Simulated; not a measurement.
# W, r2SCAN: a self-consistent calculation at fixed positions

Program: an electronic-structure code (development build), plane waves with its own PAW datasets. The cell matches entry 9006512 of the Crystallography Open Database, at 1.048 times its volume per atom.

## Input

Lengths are in Å, energies in eV and positions fractional. Keys for the starting density, mixing and convergence are left out.

```yaml
crystal:
  lattice:
    - [-1.64027706, 1.64027706, 1.64027706]
    - [1.64027706, -1.64027706, 1.64027706]
    - [1.64027706, 1.64027706, -1.64027706]
  atoms:
    - { symbol: W, position: [0.0, 0.0, 0.0] }
kpoints:
  mp_grid: { grid: [8, 8, 8], shift: [0.0, 0.0, 0.0] }
magnetization:
  spin_polarized: false
scf:
  occupations: { method: fermi_dirac }
  lower_state_search: "off"
hamiltonian:
  pseudopotentials: { kind: paw }
  xc: r2scan
basis:
  ecutwfc: 500
```

## Result

- Free energy: -10397.1470 eV per cell, -10397.1470 eV per atom (its zero depends on the PAW datasets)
- Energy extrapolated to zero smearing: -10397.1437 eV per cell
- Valence electrons: 14
- k-points at the start of the run: 29
- Spin: not polarised

Electrons near each atom are the smooth valence density's integral over a sphere (radii in Å: W 1.40). The spheres may overlap, only waves up to 11 Å⁻¹ are summed, and the values aren't ionic charges.

| Atom | Electrons |
|---|---|
| W 1 | 12.38 |

Long-wave Fourier components of the smooth valence density, as its integral over the cell times exp(-iG·r), in electrons:

| h k l | d, Å | Re | Im |
|---|---|---|---|
| 0 0 1 | 2.320 | 5.06 | 0.00 |
| 0 1 0 | 2.320 | 5.06 | 0.00 |
| 0 1 -1 | 2.320 | 5.06 | 0.00 |
| 1 0 0 | 2.320 | 5.06 | 0.00 |
| 1 0 -1 | 2.320 | 5.06 | 0.00 |
| 1 -1 0 | 2.320 | 5.06 | 0.00 |
| 1 1 -1 | 1.640 | 2.37 | 0.00 |
| 1 -1 1 | 1.640 | 2.37 | 0.00 |
| 1 -1 -1 | 1.640 | 2.37 | 0.00 |
| 0 1 1 | 1.339 | 1.22 | 0.00 |
| 0 1 -2 | 1.339 | 1.22 | 0.00 |
| 0 2 -1 | 1.339 | 1.22 | 0.00 |
| 1 0 1 | 1.339 | 1.22 | 0.00 |
| 1 0 -2 | 1.339 | 1.22 | 0.00 |

This state isn't known to be the ground state.
